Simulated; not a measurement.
# As4Nd3Ag7, PBE: a self-consistent calculation at fixed positions

Program: an electronic-structure code (development build), plane waves with its own PAW datasets. The cell is a slab in vacuum. It was generated, and needn't be a real material.

## Input

Lengths are in Å, energies in eV and positions fractional. Keys for the starting density, mixing and convergence are left out.

```yaml
crystal:
  lattice:
    - [17.266974, 0.0, 0.0]
    - [-0.560189, 4.371607, 0.0]
    - [0.0, 0.0, 20.79246039]
  atoms:
    - { symbol: As, position: [0.737424, 0.152666, 0.54151104] }
    - { symbol: As, position: [0.640983, 0.642365, 0.42192233] }
    - { symbol: Nd, position: [0.530199, 0.061365, 0.48381884] }
    - { symbol: Nd, position: [0.856406, 0.724622, 0.47650325] }
    - { symbol: Nd, position: [0.189388, 0.317872, 0.47501658] }
    - { symbol: Ag, position: [0.174048, 0.848777, 0.59088902] }
    - { symbol: Ag, position: [0.631687, 0.60876, 0.56783795] }
    - { symbol: Ag, position: [0.003589, 0.28943, 0.47425268] }
    - { symbol: Ag, position: [0.382955, 0.44364, 0.50114102] }
    - { symbol: Ag, position: [0.009493, 0.764161, 0.54111336] }
    - { symbol: Ag, position: [0.359204, 0.950003, 0.40880203] }
    - { symbol: Ag, position: [0.906426, 0.222085, 0.5874704] }
    - { symbol: As, position: [0.334723, 0.933526, 0.55730622] }
    - { symbol: As, position: [0.488032, 0.505754, 0.59119797] }
kpoints:
  mp_grid: { grid: [1, 4, 1], shift: [0.0, 0.5, 0.0] }
magnetization:
  spin_polarized: false
scf:
  occupations: { method: fermi_dirac, width: 0.1226 }
  lower_state_search: "off"
hamiltonian:
  pseudopotentials: { kind: paw }
  xc: pbe
efield:
  axis: 3
  dipole_correction: true
basis:
  ecutwfc: 420
```

## Result

- Free energy: -94541.4458 eV per cell, -6752.9604 eV per atom (its zero depends on the PAW datasets)
- Energy extrapolated to zero smearing: -94539.9581 eV per cell
- Valence electrons: 235
- k-points at the start of the run: 2
- Spin: not polarised

Electrons near each atom are the smooth valence density's integral over a sphere (radii in Å: As 1.40, Nd 1.40, Ag 1.40). The spheres may overlap, only waves up to 11 Å⁻¹ are summed, and the values aren't ionic charges.

| Atom | Electrons |
|---|---|
| As 1 | 13.73 |
| As 2 | 13.70 |
| Nd 3 | 11.42 |
| Nd 4 | 11.43 |
| Nd 5 | 11.42 |
| Ag 6 | 17.91 |
| Ag 7 | 17.98 |
| Ag 8 | 18.11 |
| Ag 9 | 18.14 |
| Ag 10 | 18.09 |
| Ag 11 | 17.89 |
| Ag 12 | 17.92 |
| As 13 | 13.77 |
| As 14 | 13.87 |

Long-wave Fourier components of the smooth valence density, as its integral over the cell times exp(-iG·r), in electrons:

| h k l | d, Å | Re | Im |
|---|---|---|---|
| 0 0 1 | 20.793 | -215 | 24.1 |
| 1 0 0 | 17.127 | -9.63 | -8.03 |
| 1 0 1 | 13.220 | 3.98 | 15.0 |
| 1 0 -1 | 13.220 | 10.1 | -1.82 |
| 0 0 2 | 10.396 | 162 | -41.1 |
| 1 0 2 | 8.887 | 5.09 | -16.3 |
| 1 0 -2 | 8.887 | -5.96 | 10.1 |
| 2 0 0 | 8.563 | 19.2 | 13.8 |
| 2 0 1 | 7.918 | -13.8 | -8.59 |
| 2 0 -1 | 7.918 | -23.4 | -17.5 |
| 0 0 3 | 6.931 | -92.0 | 46.6 |
| 2 0 2 | 6.610 | 9.40 | 4.71 |
| 2 0 -2 | 6.610 | 24.6 | 17.7 |
| 1 0 3 | 6.425 | -14.5 | 12.0 |

This state isn't known to be the ground state.
